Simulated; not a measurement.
# MgN2Be2, PBE: a self-consistent calculation at fixed positions

Program: an electronic-structure code (development build), plane waves with its own PAW datasets. The cell is strained, with displaced atoms. It was generated, and needn't be a real material.

## Input

Lengths are in Å, energies in eV and positions fractional. Keys for the starting density, mixing and convergence are left out.

```yaml
crystal:
  lattice:
    - [1.510512, 2.614131, -0.001144]
    - [-1.506983, 2.612093, -0.000895]
    - [-0.00043, -0.002027, 5.198278]
  atoms:
    - { symbol: Mg, position: [0.980022, 0.963524, 0.020477] }
    - { symbol: "N", position: [0.344331, 0.336031, 0.272615] }
    - { symbol: "N", position: [0.660758, 0.723125, 0.726396] }
    - { symbol: Be, position: [0.380217, 0.299942, 0.625085] }
    - { symbol: Be, position: [0.717246, 0.636499, 0.365237] }
kpoints:
  mp_grid: { grid: [7, 7, 4], shift: [0.0, 0.0, 0.0] }
magnetization:
  spin_polarized: false
scf:
  occupations: { method: fermi_dirac }
  lower_state_search: "off"
hamiltonian:
  pseudopotentials: { kind: paw }
  xc: pbe
basis:
  ecutwfc: 420
```

## Result

- Free energy: -2881.8781 eV per cell, -576.3756 eV per atom (its zero depends on the PAW datasets)
- Energy extrapolated to zero smearing: -2881.8781 eV per cell
- Valence electrons: 24
- k-points at the start of the run: 99
- Spin: not polarised

Electrons near each atom are the smooth valence density's integral over a sphere (radii in Å: Mg 1.40, N 1.02, Be 1.31). The spheres may overlap, only waves up to 11 Å⁻¹ are summed, and the values aren't ionic charges.

| Atom | Electrons |
|---|---|
| Mg 1 | 9.59 |
| N 2 | 5.09 |
| N 3 | 5.04 |
| Be 4 | 3.34 |
| Be 5 | 3.22 |

Long-wave Fourier components of the smooth valence density, as the integral over the cell of the density times exp(-iG·r), in electrons:

| h k l | d, Å | Re | Im |
|---|---|---|---|
| 0 0 1 | 5.198 | 5.46 | -1.11 |
| 1 0 0 | 2.615 | 2.87 | 0.99 |
| 1 1 0 | 2.613 | 2.21 | 3.15 |
| 0 1 0 | 2.612 | 4.04 | 1.88 |
| 0 0 2 | 2.599 | 0.42 | -1.76 |
| 1 0 -1 | 2.336 | 10.9 | 1.56 |
| 1 1 -1 | 2.336 | 2.32 | 3.67 |
| 1 0 1 | 2.335 | 2.70 | -0.09 |
| 1 1 1 | 2.334 | 10.7 | 0.49 |
| 0 1 -1 | 2.334 | 10.9 | 1.14 |
| 0 1 1 | 2.333 | 2.05 | 1.65 |
| 1 0 -2 | 1.844 | 6.12 | 1.97 |
| 1 1 -2 | 1.843 | 7.17 | 2.54 |
| 1 0 2 | 1.843 | 8.02 | -0.68 |

This state isn't known to be the ground state.
